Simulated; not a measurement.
# HgSe, r2SCAN: a self-consistent calculation at fixed positions

Program: an electronic-structure code (development build), plane waves with its own PAW datasets. The cell is a known structure type with other elements put in, then strained and with its atoms displaced. It was generated, and needn't be a real material.

## Input

Lengths are in Å, energies in eV and positions fractional. Keys for the starting density, mixing and convergence are left out.

```yaml
crystal:
  lattice:
    - [-0.100078, 2.821661, 2.942168]
    - [2.913956, -0.143566, 2.985656]
    - [2.88274, 2.833932, -0.112349]
  atoms:
    - { symbol: Hg, position: [0.942746, 0.011555, 0.034591] }
    - { symbol: Se, position: [0.13373, 0.223104, 0.297092] }
kpoints:
  mp_grid: { grid: [5, 5, 5], shift: [0.0, 0.5, 0.5] }
magnetization:
  spin_polarized: false
scf:
  occupations: { method: cold, width: 0.0148 }
  lower_state_search: "off"
hamiltonian:
  pseudopotentials: { kind: paw }
  xc: r2scan
basis:
  ecutwfc: 500
```

## Result

- Free energy: -19305.4146 eV per cell, -9652.7073 eV per atom (its zero depends on the PAW datasets)
- Energy extrapolated to zero smearing: -19305.4146 eV per cell
- Valence electrons: 36
- k-points at the start of the run: 63
- Spin: not polarised

Electrons near each atom are the smooth valence density's integral over a sphere (radii in Å: Hg 1.40, Se 1.40). The spheres may overlap, only waves up to 11 Å⁻¹ are summed, and the values aren't ionic charges.

| Atom | Electrons |
|---|---|
| Hg 1 | 18.89 |
| Se 2 | 15.46 |

Long-wave Fourier components of the smooth valence density, as the integral over the cell of the density times exp(-iG·r), in electrons:

| h k l | d, Å | Re | Im |
|---|---|---|---|
| 0 1 0 | 3.497 | 15.9 | -12.8 |
| 0 0 1 | 3.443 | 10.0 | -14.3 |
| 1 0 0 | 3.428 | 20.7 | -3.93 |
| 1 1 1 | 3.274 | 6.79 | 10.4 |
| 1 1 0 | 3.016 | 5.23 | -5.05 |
| 0 1 1 | 2.946 | 1.10 | -2.18 |
| 1 0 1 | 2.894 | 2.35 | -2.78 |
| 0 1 -1 | 2.146 | 16.0 | 4.95 |
| 1 0 -1 | 2.134 | 11.5 | 11.7 |
| 1 -1 0 | 2.113 | 14.6 | 7.89 |
| 1 2 1 | 2.082 | 14.1 | 5.56 |
| 2 1 1 | 2.035 | 9.19 | 11.0 |
| 1 1 2 | 2.019 | 15.3 | 1.17 |
| 1 1 -1 | 1.840 | 12.5 | 0.60 |

This state isn't known to be the ground state.
